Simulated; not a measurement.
# Mg2Sn, r2SCAN: a self-consistent calculation at fixed positions

Program: an electronic-structure code (development build), plane waves with its own PAW datasets. The cell is a crystal's, with a point defect. It was generated, and needn't be a real material.

## Input

Lengths are in Å, energies in eV and positions fractional. Keys for the starting density, mixing and convergence are left out.

```yaml
crystal:
  lattice:
    - [0.09401, 3.284845, 3.432637]
    - [3.392596, 0.150987, 3.375661]
    - [3.487755, 3.323028, 0.055828]
  atoms:
    - { symbol: Mg, position: [0.98013, 0.990423, 0.009632] }
    - { symbol: Sn, position: [0.249022, 0.259113, 0.193526] }
    - { symbol: Mg, position: [0.721539, 0.799203, 0.72801] }
kpoints:
  mp_grid: { grid: [5, 5, 5], shift: [0.5, 0.0, 0.0] }
magnetization:
  spin_polarized: false
scf:
  occupations: { method: fermi_dirac }
  lower_state_search: "off"
hamiltonian:
  pseudopotentials: { kind: paw }
  xc: r2scan
basis:
  ecutwfc: 500
```

## Result

- Free energy: -9891.2981 eV per cell, -3297.0994 eV per atom (its zero depends on the PAW datasets)
- Energy extrapolated to zero smearing: -9891.2847 eV per cell
- Valence electrons: 34
- k-points at the start of the run: 63
- Spin: not polarised

Electrons near each atom are the smooth valence density's integral over a sphere (radii in Å: Mg 1.40, Sn 1.40). The spheres may overlap, only waves up to 11 Å⁻¹ are summed, and the values aren't ionic charges.

| Atom | Electrons |
|---|---|
| Mg 1 | 9.07 |
| Sn 2 | 12.32 |
| Mg 3 | 8.81 |

Long-wave Fourier components of the smooth valence density, as its integral over the cell times exp(-iG·r), in electrons:

| h k l | d, Å | Re | Im |
|---|---|---|---|
| 1 1 1 | 3.963 | 4.88 | 2.73 |
| 0 0 1 | 3.873 | 10.2 | -2.07 |
| 1 0 0 | 3.814 | 6.40 | -1.20 |
| 0 1 0 | 3.725 | 9.50 | -1.84 |
| 0 1 1 | 3.389 | -8.45 | -1.37 |
| 1 1 0 | 3.375 | -8.99 | 2.81 |
| 1 0 1 | 3.223 | -7.68 | -4.86 |
| 1 1 2 | 2.405 | 17.8 | 5.29 |
| 1 0 -1 | 2.393 | 18.6 | -0.77 |
| 1 2 1 | 2.389 | 18.5 | 0.83 |
| 2 1 1 | 2.372 | 18.4 | 4.66 |
| 0 1 -1 | 2.292 | 17.4 | -4.40 |
| 1 -1 0 | 2.272 | 17.6 | 3.69 |
| 1 2 2 | 2.073 | 9.80 | 2.07 |

This state isn't known to be the ground state.
